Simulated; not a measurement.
# Sb2Li2VAl, PBE with spin-orbit coupling: a self-consistent calculation at fixed positions

Program: an electronic-structure code (development build), plane waves with its own PAW datasets. The cell is a crystal's, with a point defect. It was generated, and needn't be a real material.

## Input

Lengths are in Å, energies in eV and positions fractional. Keys for the starting density, mixing and convergence are left out.

```yaml
crystal:
  lattice:
    - [-3.231672, -0.015192, 3.265765]
    - [3.193806, 0.000433, 3.227899]
    - [0.015625, 6.331445, -0.01476]
  atoms:
    - { symbol: Sb, position: [0.997504, 0.024183, 0.54505] }
    - { symbol: Sb, position: [0.576604, 0.480808, 0.931921] }
    - { symbol: Li, position: [0.009002, 0.545832, 0.776844] }
    - { symbol: Li, position: [0.482358, 0.01585, 0.290951] }
    - { symbol: V, position: [0.033901, 0.490479, 0.244611], spin: 2, spin_axis: [-0.70338, -0.00331, 0.7108] }
    - { symbol: Al, position: [0.519785, 0.973348, 0.796126] }
kpoints:
  mp_grid: { grid: [4, 4, 3], shift: [0.0, 0.5, 0.5] }
magnetization:
  noncollinear: true
  spin_orbit: true
scf:
  occupations: { method: gaussian, width: 0.1386 }
hamiltonian:
  pseudopotentials: { kind: paw_fr }
  xc: pbe
basis:
  ecutwfc: 420
```

## Result

- Free energy: -16831.8938 eV per cell, -2805.3156 eV per atom (its zero depends on the PAW datasets)
- Energy extrapolated to zero smearing: -16831.8762 eV per cell
- Valence electrons: 52
- k-points at the start of the run: 48
- Spin: spinor wavefunctions
- Total spin moment of the cell: about (0.1, -3.9, -0.2) μB

Electrons near each atom are the smooth valence density's integral over a sphere (radii in Å: Sb 1.40, Li 1.40, V 1.40, Al 1.40). The spheres may overlap, only waves up to 11 Å⁻¹ are summed, and the values aren't ionic charges. The spin moments are the program's own, under a smooth weight round each atom that overlaps its neighbours', so an atom can show some of a neighbour's spin and they needn't add up to the total.

| Atom | Electrons | Spin moment (x, y, z), μB |
|---|---|---|
| Sb 1 | 13.27 | 0.00, 0.03, 0.00 |
| Sb 2 | 13.47 | 0.00, 0.01, 0.00 |
| Li 3 | 3.16 | 0.00, -0.01, 0.00 |
| Li 4 | 2.59 | 0.00, -0.07, 0.00 |
| V 5 | 11.75 | 0.10, -2.60, -0.12 |
| Al 6 | 2.24 | 0.01, -0.09, -0.01 |

Long-wave Fourier components of the smooth valence density, as its integral over the cell times exp(-iG·r), in electrons:

| h k l | d, Å | Re | Im |
|---|---|---|---|
| 0 0 1 | 6.331 | 0.07 | -0.42 |
| 1 0 0 | 4.594 | 10.2 | 3.20 |
| 0 1 0 | 4.541 | -9.08 | -3.12 |
| 1 0 -1 | 3.730 | -13.2 | 11.4 |
| 1 0 1 | 3.707 | -21.8 | -2.88 |
| 0 1 1 | 3.690 | -20.7 | 5.56 |
| 0 1 -1 | 3.689 | -19.6 | -4.46 |
| 1 1 0 | 3.247 | 5.26 | -2.74 |
| 1 -1 0 | 3.212 | 4.36 | -2.12 |
| 0 0 2 | 3.166 | 1.38 | 3.35 |
| 1 1 -1 | 2.894 | -3.28 | -15.0 |
| 1 1 1 | 2.884 | 1.15 | 11.9 |
| 1 -1 -1 | 2.870 | -5.63 | -18.4 |
| 1 -1 1 | 2.859 | 1.85 | 6.99 |

This state isn't known to be the ground state.
